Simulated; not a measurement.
# Tl2C2O6, a composed functional: a self-consistent calculation at fixed positions

Program: an electronic-structure code (development build), plane waves with its own PAW datasets. The cell is a known structure type with other elements put in, then strained and with its atoms displaced. It was generated, and needn't be a real material.

## Input

Lengths are in Å, energies in eV and positions fractional. Keys for the starting density, mixing and convergence are left out.

```yaml
crystal:
  lattice:
    - [2.371427, 4.328097, 0.011542]
    - [-2.505156, 4.405305, -0.014003]
    - [0.072174, -2.912669, 5.328454]
  atoms:
    - { symbol: Tl, position: [0.988739, 0.008541, 0.003958] }
    - { symbol: Tl, position: [0.489128, 0.501893, 0.500793] }
    - { symbol: C, position: [0.250458, 0.24385, 0.757555] }
    - { symbol: C, position: [0.72917, 0.751736, 0.232341] }
    - { symbol: O, position: [0.535387, 0.979594, 0.755111] }
    - { symbol: O, position: [0.250086, 0.532397, 0.745555] }
    - { symbol: O, position: [0.981922, 0.25438, 0.758463] }
    - { symbol: O, position: [0.463599, 0.02279, 0.252978] }
    - { symbol: O, position: [0.747304, 0.483589, 0.255715] }
    - { symbol: O, position: [0.028084, 0.751791, 0.248792] }
kpoints:
  mp_grid: { grid: [5, 4, 4], shift: [0.0, 0.0, 0.0] }
magnetization:
  spin_polarized: false
scf:
  occupations: { method: tetrahedron }
  lower_state_search: "off"
hamiltonian:
  pseudopotentials: { kind: paw }
  xc: { exchange: pbe, correlation: lyp }
basis:
  ecutwfc: 420
```

## Result

- Free energy: -26760.4494 eV per cell, -2676.0449 eV per atom (its zero depends on the PAW datasets)
- Valence electrons: 70
- k-points at the start of the run: 42
- Spin: not polarised

Electrons near each atom are the smooth valence density's integral over a sphere (radii in Å: Tl 1.40, C 1.06, O 0.95). The spheres may overlap, only waves up to 11 Å⁻¹ are summed, and the values aren't ionic charges.

| Atom | Electrons |
|---|---|
| Tl 1 | 11.43 |
| Tl 2 | 11.46 |
| C 3 | 5.12 |
| C 4 | 5.08 |
| O 5 | 5.90 |
| O 6 | 5.74 |
| O 7 | 5.93 |
| O 8 | 5.93 |
| O 9 | 5.84 |
| O 10 | 5.79 |

Long-wave Fourier components of the smooth valence density, as its integral over the cell times exp(-iG·r), in electrons:

| h k l | d, Å | Re | Im |
|---|---|---|---|
| 0 0 1 | 5.327 | 0.51 | -0.20 |
| 1 1 -1 | 4.211 | 0.59 | -0.26 |
| 0 1 0 | 4.155 | -0.02 | 0.09 |
| 1 0 0 | 4.072 | -0.32 | -0.36 |
| 1 1 0 | 3.830 | 5.02 | 0.16 |
| 0 1 -1 | 3.811 | 5.25 | -0.29 |
| 1 0 -1 | 3.705 | 5.67 | 1.17 |
| 1 1 -2 | 2.948 | 22.5 | 1.42 |
| 0 1 1 | 2.918 | 23.8 | -0.72 |
| 1 0 1 | 2.908 | 22.8 | 1.22 |
| 0 0 2 | 2.664 | -15.8 | 0.26 |
| 0 1 -2 | 2.580 | -1.20 | -0.65 |
| 1 1 1 | 2.579 | -1.14 | -0.59 |
| 1 2 -1 | 2.534 | 5.55 | 1.12 |

This state isn't known to be the ground state.
